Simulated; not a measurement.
# W3Al6, a composed functional: a self-consistent calculation at fixed positions

Program: an electronic-structure code (development build), plane waves with its own PAW datasets. The cell is a crystal's, with a point defect. It was generated, and needn't be a real material.

## Input

Lengths are in Å, energies in eV and positions fractional. Keys for the starting density, mixing and convergence are left out.

```yaml
crystal:
  lattice:
    - [4.773951, 0.069728, 0.113251]
    - [-2.326589, 4.182329, 0.027689]
    - [0.157754, 0.135616, 6.579175]
  atoms:
    - { symbol: W, position: [0.470245, 0.507827, 0.160875] }
    - { symbol: Al, position: [0.005196, 0.5246, 0.843205] }
    - { symbol: W, position: [0.488646, 0.005876, 0.517017] }
    - { symbol: Al, position: [0.829358, 0.15744, 0.175563] }
    - { symbol: Al, position: [0.675381, 0.803514, 0.825474] }
    - { symbol: Al, position: [0.824062, 0.652461, 0.497829] }
    - { symbol: Al, position: [0.17592, 0.840695, 0.155946] }
    - { symbol: Al, position: [0.317333, 0.14663, 0.848465] }
    - { symbol: W, position: [0.146555, 0.320118, 0.507474] }
kpoints:
  mp_grid: { grid: [4, 4, 3], shift: [0.0, 0.5, 0.0] }
magnetization:
  spin_polarized: false
scf:
  occupations: { method: fermi_dirac }
  lower_state_search: "off"
hamiltonian:
  pseudopotentials: { kind: paw }
  xc: { exchange: { slater: 0.23, b88: 0.77 }, correlation: lyp }
basis:
  ecutwfc: 420
```

## Result

- Free energy: -34152.1432 eV per cell, -3794.6826 eV per atom (its zero depends on the PAW datasets)
- Energy extrapolated to zero smearing: -34152.0702 eV per cell
- Valence electrons: 60
- k-points at the start of the run: 24
- Spin: not polarised

Electrons near each atom are the smooth valence density's integral over a sphere (radii in Å: W 1.40, Al 1.40). The spheres may overlap, only waves up to 11 Å⁻¹ are summed, and the values aren't ionic charges.

| Atom | Electrons |
|---|---|
| W 1 | 12.73 |
| Al 2 | 2.50 |
| W 3 | 12.69 |
| Al 4 | 2.55 |
| Al 5 | 2.61 |
| Al 6 | 2.59 |
| Al 7 | 2.60 |
| Al 8 | 2.70 |
| W 9 | 12.72 |

Long-wave Fourier components of the smooth valence density, as its integral over the cell times exp(-iG·r), in electrons:

| h k l | d, Å | Re | Im |
|---|---|---|---|
| 0 0 1 | 6.570 | -14.2 | -6.69 |
| 0 1 0 | 4.213 | -3.62 | -7.35 |
| 1 0 0 | 4.200 | -11.7 | -9.39 |
| 1 -1 0 | 4.102 | 3.90 | 8.45 |
| 1 0 1 | 3.641 | -2.07 | 11.7 |
| 0 1 1 | 3.612 | -8.30 | 15.3 |
| 1 -1 1 | 3.513 | 9.99 | -12.1 |
| 0 1 -1 | 3.485 | -8.91 | 0.59 |
| 1 -1 -1 | 3.447 | 6.44 | 1.77 |
| 1 0 -1 | 3.445 | -0.18 | -0.36 |
| 0 0 2 | 3.285 | 11.6 | -9.16 |
| 1 0 2 | 2.667 | -1.31 | 1.61 |
| 0 1 2 | 2.642 | 5.53 | -1.57 |
| 1 -1 2 | 2.591 | -3.72 | -0.26 |

This state isn't known to be the ground state.
